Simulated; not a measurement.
# Zr2Ga6, PBE: a self-consistent calculation at fixed positions

Program: an electronic-structure code (development build), plane waves with its own PAW datasets. The cell is strained, with displaced atoms. It was generated, and needn't be a real material.

## Input

Lengths are in Å, energies in eV and positions fractional. Keys for the starting density, mixing and convergence are left out.

```yaml
crystal:
  lattice:
    - [-1.926521, 1.84301, 4.320648]
    - [4.018726, 0.147656, 0.008202]
    - [2.221832, 6.086442, -4.439883]
  atoms:
    - { symbol: Zr, position: [0.966889, 0.96073, 0.025198] }
    - { symbol: Zr, position: [0.509037, 0.950325, 0.497837] }
    - { symbol: Ga, position: [0.262564, 0.499779, 0.238531] }
    - { symbol: Ga, position: [0.716024, 0.480659, 0.76822] }
    - { symbol: Ga, position: [0.117482, 0.228815, 0.605767] }
    - { symbol: Ga, position: [0.626371, 0.241104, 0.121719] }
    - { symbol: Ga, position: [0.427205, 0.797907, 0.854504] }
    - { symbol: Ga, position: [0.927745, 0.7549, 0.363135] }
kpoints:
  mp_grid: { grid: [4, 5, 3], shift: [0.0, 0.0, 0.0] }
magnetization:
  spin_polarized: false
scf:
  occupations: { method: fermi_dirac }
  lower_state_search: "off"
hamiltonian:
  pseudopotentials: { kind: paw }
  xc: pbe
basis:
  ecutwfc: 420
```

## Result

- Free energy: -31067.5858 eV per cell, -3883.4482 eV per atom (its zero depends on the PAW datasets)
- Energy extrapolated to zero smearing: -31067.5248 eV per cell
- Valence electrons: 102
- k-points at the start of the run: 31
- Spin: not polarised

Electrons near each atom are the smooth valence density's integral over a sphere (radii in Å: Zr 1.40, Ga 1.40). The spheres may overlap, only waves up to 11 Å⁻¹ are summed, and the values aren't ionic charges.

| Atom | Electrons |
|---|---|
| Zr 1 | 10.26 |
| Zr 2 | 10.17 |
| Ga 3 | 12.14 |
| Ga 4 | 12.22 |
| Ga 5 | 12.08 |
| Ga 6 | 12.13 |
| Ga 7 | 12.21 |
| Ga 8 | 12.21 |

Long-wave Fourier components of the smooth valence density, as its integral over the cell times exp(-iG·r), in electrons:

| h k l | d, Å | Re | Im |
|---|---|---|---|
| 0 0 1 | 7.286 | 0.81 | -2.35 |
| 1 0 0 | 4.613 | -2.86 | 2.50 |
| 1 0 -1 | 4.353 | -4.06 | 14.3 |
| 0 1 0 | 3.651 | -0.81 | 2.55 |
| 0 0 2 | 3.643 | -6.72 | -1.47 |
| 1 -1 -1 | 3.635 | -3.41 | -2.88 |
| 0 1 1 | 3.602 | -0.11 | 0.72 |
| 1 0 1 | 3.561 | -11.8 | -0.43 |
| 1 -1 0 | 3.396 | 0.12 | 0.52 |
| 1 0 -2 | 3.224 | 7.06 | 3.67 |
| 1 -1 -2 | 3.126 | -3.65 | 6.44 |
| 0 1 -1 | 3.006 | -1.36 | -2.04 |
| 0 1 2 | 2.926 | -6.16 | -2.96 |
| 1 -1 1 | 2.717 | -7.00 | -1.97 |

This state isn't known to be the ground state.
